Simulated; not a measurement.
# Pr4InGe4Ni2, a composed functional: a self-consistent calculation at fixed positions

Program: an electronic-structure code (development build), plane waves with its own PAW datasets. The cell is a known structure type with other elements put in, then strained and with its atoms displaced. It was generated, and needn't be a real material.

## Input

Lengths are in Å, energies in eV and positions fractional. Keys for the starting density, mixing and convergence are left out.

```yaml
crystal:
  lattice:
    - [-0.024046, 4.476014, -0.0159]
    - [7.795256, -2.281936, 0.22677]
    - [2.064439, 0.012365, -6.730141]
  atoms:
    - { symbol: Pr, position: [0.376132, 0.838065, 0.39996] }
    - { symbol: Pr, position: [0.521132, 0.212084, 0.59516] }
    - { symbol: Pr, position: [0.36493, 0.707561, 0.940919] }
    - { symbol: Pr, position: [0.606433, 0.274949, 0.115003] }
    - { symbol: In, position: [0.988087, 0.008632, 0.99365] }
    - { symbol: Ge, position: [0.247537, 0.395289, 0.755879] }
    - { symbol: Ge, position: [0.707261, 0.611258, 0.234601] }
    - { symbol: Ge, position: [0.088459, 0.129123, 0.319898] }
    - { symbol: Ge, position: [0.955639, 0.87103, 0.692431] }
    - { symbol: Ni, position: [0.234502, 0.484009, 0.309613] }
    - { symbol: Ni, position: [0.790408, 0.552135, 0.626115] }
kpoints:
  mp_grid: { grid: [4, 3, 3], shift: [0.0, 0.0, 0.5] }
magnetization:
  spin_polarized: false
scf:
  occupations: { method: fermi_dirac }
  lower_state_search: standard
hamiltonian:
  pseudopotentials: { kind: paw }
  xc: { exchange: r2scan, correlation: pbe }
basis:
  ecutwfc: 500
```

## Result

- Free energy: -62300.2450 eV per cell, -5663.6586 eV per atom (its zero depends on the PAW datasets)
- Energy extrapolated to zero smearing: -62299.6806 eV per cell
- Valence electrons: 157
- k-points at the start of the run: 19
- Spin: not polarised

Electrons near each atom are the smooth valence density's integral over a sphere (radii in Å: Pr 1.40, In 1.40, Ge 1.40, Ni 1.38). The spheres may overlap, only waves up to 11 Å⁻¹ are summed, and the values aren't ionic charges.

| Atom | Electrons |
|---|---|
| Pr 1 | 10.43 |
| Pr 2 | 10.55 |
| Pr 3 | 10.51 |
| Pr 4 | 10.57 |
| In 5 | 11.56 |
| Ge 6 | 13.08 |
| Ge 7 | 13.40 |
| Ge 8 | 13.31 |
| Ge 9 | 13.15 |
| Ni 10 | 17.81 |
| Ni 11 | 17.48 |

Long-wave Fourier components of the smooth valence density, as its integral over the cell times exp(-iG·r), in electrons:

| h k l | d, Å | Re | Im |
|---|---|---|---|
| 0 1 0 | 7.505 | -20.1 | 1.96 |
| 0 0 1 | 6.785 | -14.4 | -6.29 |
| 0 1 1 | 5.871 | 4.21 | 3.00 |
| 0 1 -1 | 4.475 | 15.9 | -2.89 |
| 1 -1 0 | 4.304 | 28.7 | -5.09 |
| 1 0 0 | 4.274 | 6.89 | -8.90 |
| 1 0 1 | 3.759 | -10.3 | 6.87 |
| 1 -1 -1 | 3.755 | -12.8 | 10.4 |
| 0 2 0 | 3.752 | 16.0 | -5.63 |
| 0 2 1 | 3.731 | -30.7 | -3.20 |
| 1 -1 1 | 3.525 | 18.2 | 12.8 |
| 1 0 -1 | 3.489 | 8.42 | -7.46 |
| 0 1 2 | 3.456 | 21.7 | 10.9 |
| 0 0 2 | 3.393 | -27.5 | -6.08 |

This state isn't known to be the ground state.
